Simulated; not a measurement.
# Co4La4Ge4, a composed functional: a self-consistent calculation at fixed positions

Program: an electronic-structure code (development build), plane waves with its own PAW datasets. The cell is a slab in vacuum. It was generated, and needn't be a real material.

## Input

Lengths are in Å, energies in eV and positions fractional. Keys for the starting density, mixing and convergence are left out.

```yaml
crystal:
  lattice:
    - [4.280257, 0.0, 0.0]
    - [-0.006027, -7.052793, 0.0]
    - [0.0, 0.0, 23.7713357]
  atoms:
    - { symbol: Co, position: [0.973069, 0.03174, 0.35757351] }
    - { symbol: Co, position: [0.023806, 0.974463, 0.53803146] }
    - { symbol: Co, position: [0.528825, 0.955766, 0.45967834] }
    - { symbol: Co, position: [0.572455, 0.983875, 0.64242649] }
    - { symbol: La, position: [0.916463, 0.307239, 0.4488495] }
    - { symbol: La, position: [0.031803, 0.326325, 0.6256275] }
    - { symbol: La, position: [0.544923, 0.639708, 0.36937426] }
    - { symbol: La, position: [0.497165, 0.654903, 0.53538006] }
    - { symbol: Ge, position: [0.044946, 0.838218, 0.44837996] }
    - { symbol: Ge, position: [0.035981, 0.801101, 0.62092642] }
    - { symbol: Ge, position: [0.490546, 0.126224, 0.36740254] }
    - { symbol: Ge, position: [0.551355, 0.164846, 0.53877023] }
kpoints:
  mp_grid: { grid: [4, 3, 1], shift: [0.5, 0.0, 0.0] }
magnetization:
  spin_polarized: false
scf:
  occupations: { method: fermi_dirac, width: 0.0403 }
  lower_state_search: "off"
hamiltonian:
  pseudopotentials: { kind: paw }
  xc: { exchange: rpw86, correlation: lda }
efield:
  axis: 3
  dipole_correction: true
basis:
  ecutwfc: 420
```

## Result

- Free energy: -63662.2508 eV per cell, -5305.1876 eV per atom (its zero depends on the PAW datasets)
- Energy extrapolated to zero smearing: -63662.2025 eV per cell
- Valence electrons: 168
- k-points at the start of the run: 6
- Spin: not polarised

Electrons near each atom are the smooth valence density's integral over a sphere (radii in Å: Co 1.39, La 1.40, Ge 1.40). The spheres may overlap, only waves up to 11 Å⁻¹ are summed, and the values aren't ionic charges.

| Atom | Electrons |
|---|---|
| Co 1 | 16.73 |
| Co 2 | 16.85 |
| Co 3 | 17.02 |
| Co 4 | 16.30 |
| La 5 | 8.37 |
| La 6 | 8.21 |
| La 7 | 8.23 |
| La 8 | 8.34 |
| Ge 9 | 13.36 |
| Ge 10 | 13.05 |
| Ge 11 | 13.21 |
| Ge 12 | 13.19 |

Long-wave Fourier components of the smooth valence density, as the integral over the cell of the density times exp(-iG·r), in electrons:

| h k l | d, Å | Re | Im |
|---|---|---|---|
| 0 0 1 | 23.771 | -136 | -3.29 |
| 0 0 2 | 11.886 | 60.9 | 3.94 |
| 0 0 3 | 7.924 | 8.12 | -1.76 |
| 0 1 0 | 7.053 | 72.0 | 6.34 |
| 0 1 1 | 6.761 | -63.7 | -9.82 |
| 0 1 -1 | 6.761 | -51.1 | -3.16 |
| 0 1 2 | 6.065 | 31.2 | 11.0 |
| 0 1 -2 | 6.065 | 17.1 | 1.74 |
| 0 0 4 | 5.943 | -34.1 | -0.95 |
| 0 1 3 | 5.268 | 4.68 | -8.08 |
| 0 1 -3 | 5.268 | 5.32 | -1.56 |
| 0 0 5 | 4.754 | 15.4 | 1.77 |
| 0 1 4 | 4.545 | -23.6 | 2.01 |
| 0 1 -4 | 4.545 | -2.00 | 1.12 |

This state isn't known to be the ground state. Spin polarisation was switched off, and a magnetic state may lie much lower.
